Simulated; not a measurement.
# GaBaGeH, PBE with spin-orbit coupling: a self-consistent calculation at fixed positions

Program: an electronic-structure code (development build), plane waves with its own PAW datasets. The cell is strained, with displaced atoms. It was generated, and needn't be a real material.

## Input

Lengths are in Å, energies in eV and positions fractional. Keys for the starting density, mixing and convergence are left out.

```yaml
crystal:
  lattice:
    - [2.22157, 3.819512, -0.014774]
    - [-2.232455, 3.825796, 0.000787]
    - [-0.018737, -0.009723, 5.374467]
  atoms:
    - { symbol: Ga, position: [0.681204, 0.658551, 0.556766] }
    - { symbol: Ba, position: [0.98786, 0.016985, 0.000199] }
    - { symbol: Ge, position: [0.328497, 0.322008, 0.458073] }
    - { symbol: H, position: [0.718327, 0.650064, 0.886256] }
kpoints:
  mp_grid: { grid: [5, 5, 4], shift: [0.5, 0.5, 0.0] }
magnetization:
  noncollinear: true
  spin_orbit: true
scf:
  occupations: { method: fermi_dirac }
hamiltonian:
  pseudopotentials: { kind: paw_fr }
  xc: pbe
basis:
  ecutwfc: 420
```

## Result

- Free energy: -14050.3073 eV per cell, -3512.5768 eV per atom (its zero depends on the PAW datasets)
- Energy extrapolated to zero smearing: -14050.3064 eV per cell
- Valence electrons: 38
- k-points at the start of the run: 51
- Spin: spinor wavefunctions, with every site's spin moment under 0.01 μB

Electrons near each atom are the smooth valence density's integral over a sphere (radii in Å: Ga 1.40, Ba 1.40, Ge 1.40, H 0.66). The spheres may overlap, only waves up to 11 Å⁻¹ are summed, and the values aren't ionic charges.

| Atom | Electrons |
|---|---|
| Ga 1 | 12.07 |
| Ba 2 | 7.34 |
| Ge 3 | 12.91 |
| H 4 | 0.67 |

Long-wave Fourier components of the smooth valence density, as its integral over the cell times exp(-iG·r), in electrons:

| h k l | d, Å | Re | Im |
|---|---|---|---|
| 0 0 1 | 5.374 | -15.0 | 1.35 |
| 0 1 0 | 3.853 | -5.97 | -1.22 |
| 1 0 0 | 3.844 | -4.76 | 0.74 |
| 1 1 0 | 3.823 | -7.56 | -0.44 |
| 1 0 -1 | 3.138 | 17.5 | 1.60 |
| 0 1 1 | 3.138 | 6.78 | 0.48 |
| 0 1 -1 | 3.125 | 17.7 | 2.30 |
| 1 1 -1 | 3.120 | 8.27 | -0.41 |
| 1 0 1 | 3.115 | 5.98 | 1.16 |
| 1 1 1 | 3.110 | 18.6 | -1.48 |
| 0 0 2 | 2.687 | 17.0 | -0.38 |
| 1 -1 0 | 2.227 | 17.3 | -1.33 |
| 1 2 0 | 2.215 | 17.3 | 1.16 |
| 1 0 -2 | 2.211 | -11.3 | -0.65 |

This state isn't known to be the ground state.
